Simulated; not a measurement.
# Cl6Rb2Zr, BLYP: a self-consistent calculation at fixed positions

Program: an electronic-structure code (development build), plane waves with its own PAW datasets. The cell is a crystal's, with a point defect. It was generated, and needn't be a real material.

## Input

Lengths are in Å, energies in eV and positions fractional. Keys for the starting density, mixing and convergence are left out.

```yaml
crystal:
  lattice:
    - [-0.036109, 5.009818, 4.740123]
    - [4.932694, -0.143621, 4.847635]
    - [4.917722, 5.102358, -0.128649]
  atoms:
    - { symbol: Cl, position: [0.000269, 0.012022, 0.984478] }
    - { symbol: Rb, position: [0.269292, 0.21956, 0.23045] }
    - { symbol: Rb, position: [0.774419, 0.772123, 0.723287] }
    - { symbol: Zr, position: [0.747498, 0.209984, 0.288656] }
    - { symbol: Cl, position: [0.208394, 0.788007, 0.231665] }
    - { symbol: Cl, position: [0.292018, 0.7397, 0.719283] }
    - { symbol: Cl, position: [0.797293, 0.30698, 0.671378] }
    - { symbol: Cl, position: [0.22588, 0.266818, 0.773825] }
    - { symbol: Cl, position: [0.75537, 0.785942, 0.217701] }
kpoints:
  mp_grid: { grid: [3, 3, 3], shift: [0.5, 0.5, 0.5] }
magnetization:
  spin_polarized: false
scf:
  occupations: { method: fermi_dirac }
  lower_state_search: "off"
hamiltonian:
  pseudopotentials: { kind: paw }
  xc: blyp
basis:
  ecutwfc: 420
```

## Result

- Free energy: -17266.4228 eV per cell, -1918.4914 eV per atom (its zero depends on the PAW datasets)
- Energy extrapolated to zero smearing: -17266.2816 eV per cell
- Valence electrons: 72
- k-points at the start of the run: 14
- Spin: not polarised

Electrons near each atom are the smooth valence density's integral over a sphere (radii in Å: Cl 1.28, Rb 1.40, Zr 1.40). The spheres may overlap, only waves up to 11 Å⁻¹ are summed, and the values aren't ionic charges.

| Atom | Electrons |
|---|---|
| Cl 1 | 6.30 |
| Rb 2 | 7.47 |
| Rb 3 | 7.47 |
| Zr 4 | 9.81 |
| Cl 5 | 6.22 |
| Cl 6 | 6.19 |
| Cl 7 | 6.17 |
| Cl 8 | 6.15 |
| Cl 9 | 6.16 |

Long-wave Fourier components of the smooth valence density, as the integral over the cell of the density times exp(-iG·r), in electrons:

| h k l | d, Å | Re | Im |
|---|---|---|---|
| 0 1 0 | 5.841 | 9.98 | -3.37 |
| 0 0 1 | 5.820 | 1.81 | -3.20 |
| 1 0 0 | 5.678 | 8.51 | 3.43 |
| 1 1 1 | 5.624 | 5.16 | -3.14 |
| 1 0 1 | 5.123 | 6.77 | -4.22 |
| 0 1 1 | 4.943 | 0.43 | -5.18 |
| 1 1 0 | 4.854 | 5.75 | 0.05 |
| 0 1 -1 | 3.610 | 9.42 | 7.33 |
| 1 -1 0 | 3.576 | 3.12 | 1.53 |
| 1 1 2 | 3.539 | 2.79 | -0.16 |
| 1 0 -1 | 3.471 | 2.08 | -5.48 |
| 1 2 1 | 3.455 | 2.25 | -2.40 |
| 2 1 1 | 3.443 | 8.50 | -1.36 |
| 1 -1 1 | 3.113 | 5.26 | 2.62 |

This state isn't known to be the ground state.
